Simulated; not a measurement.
# ScZn3B, r2SCAN: a self-consistent calculation at fixed positions

Program: an electronic-structure code (development build), plane waves with its own PAW datasets. The cell is a known structure type with other elements put in, at an estimated volume. It was generated, and needn't be a real material.

## Input

Lengths are in Å, energies in eV and positions fractional. Keys for the starting density, mixing and convergence are left out.

```yaml
crystal:
  lattice:
    - [4.188079, 0.0, 0.0]
    - [0.0, 4.188079, 0.0]
    - [0.0, 0.0, 4.188079]
  atoms:
    - { symbol: Sc, position: [0.0, 0.0, 0.0] }
    - { symbol: Zn, position: [0.0, 0.5, 0.5] }
    - { symbol: Zn, position: [0.5, 0.0, 0.5] }
    - { symbol: Zn, position: [0.5, 0.5, 0.0] }
    - { symbol: B, position: [0.5, 0.5, 0.5] }
kpoints:
  mp_grid: { grid: [4, 4, 4], shift: [0.0, 0.0, 0.0] }
magnetization:
  spin_polarized: false
scf:
  occupations: { method: fermi_dirac, width: 0.0593 }
  lower_state_search: "off"
hamiltonian:
  pseudopotentials: { kind: paw }
  xc: r2scan
basis:
  ecutwfc: 500
```

## Result

- Free energy: -12273.2433 eV per cell, -2454.6487 eV per atom (its zero depends on the PAW datasets)
- Energy extrapolated to zero smearing: -12273.2226 eV per cell
- Valence electrons: 50
- k-points at the start of the run: 10
- Spin: not polarised

Electrons near each atom are the smooth valence density's integral over a sphere (radii in Å: Sc 1.40, Zn 1.40, B 1.15). The spheres may overlap, only waves up to 11 Å⁻¹ are summed, and the values aren't ionic charges.

| Atom | Electrons |
|---|---|
| Sc 1 | 9.45 |
| Zn 2 | 11.55 |
| Zn 3 | 11.55 |
| Zn 4 | 11.55 |
| B 5 | 2.91 |

Long-wave Fourier components of the smooth valence density, as its integral over the cell times exp(-iG·r), in electrons:

| h k l | d, Å | Re | Im |
|---|---|---|---|
| 0 0 1 | 4.188 | -3.89 | 0.00 |
| 0 1 0 | 4.188 | -3.89 | 0.00 |
| 1 0 0 | 4.188 | -3.89 | 0.00 |
| 0 1 1 | 2.961 | -0.84 | 0.00 |
| 0 1 -1 | 2.961 | -0.84 | 0.00 |
| 1 0 1 | 2.961 | -0.84 | 0.00 |
| 1 0 -1 | 2.961 | -0.84 | 0.00 |
| 1 1 0 | 2.961 | -0.84 | 0.00 |
| 1 -1 0 | 2.961 | -0.84 | 0.00 |
| 1 1 1 | 2.418 | 26.2 | 0.00 |
| 1 1 -1 | 2.418 | 26.2 | 0.00 |
| 1 -1 1 | 2.418 | 26.2 | 0.00 |
| 1 -1 -1 | 2.418 | 26.2 | 0.00 |
| 0 0 2 | 2.094 | 24.7 | 0.00 |

This state isn't known to be the ground state.
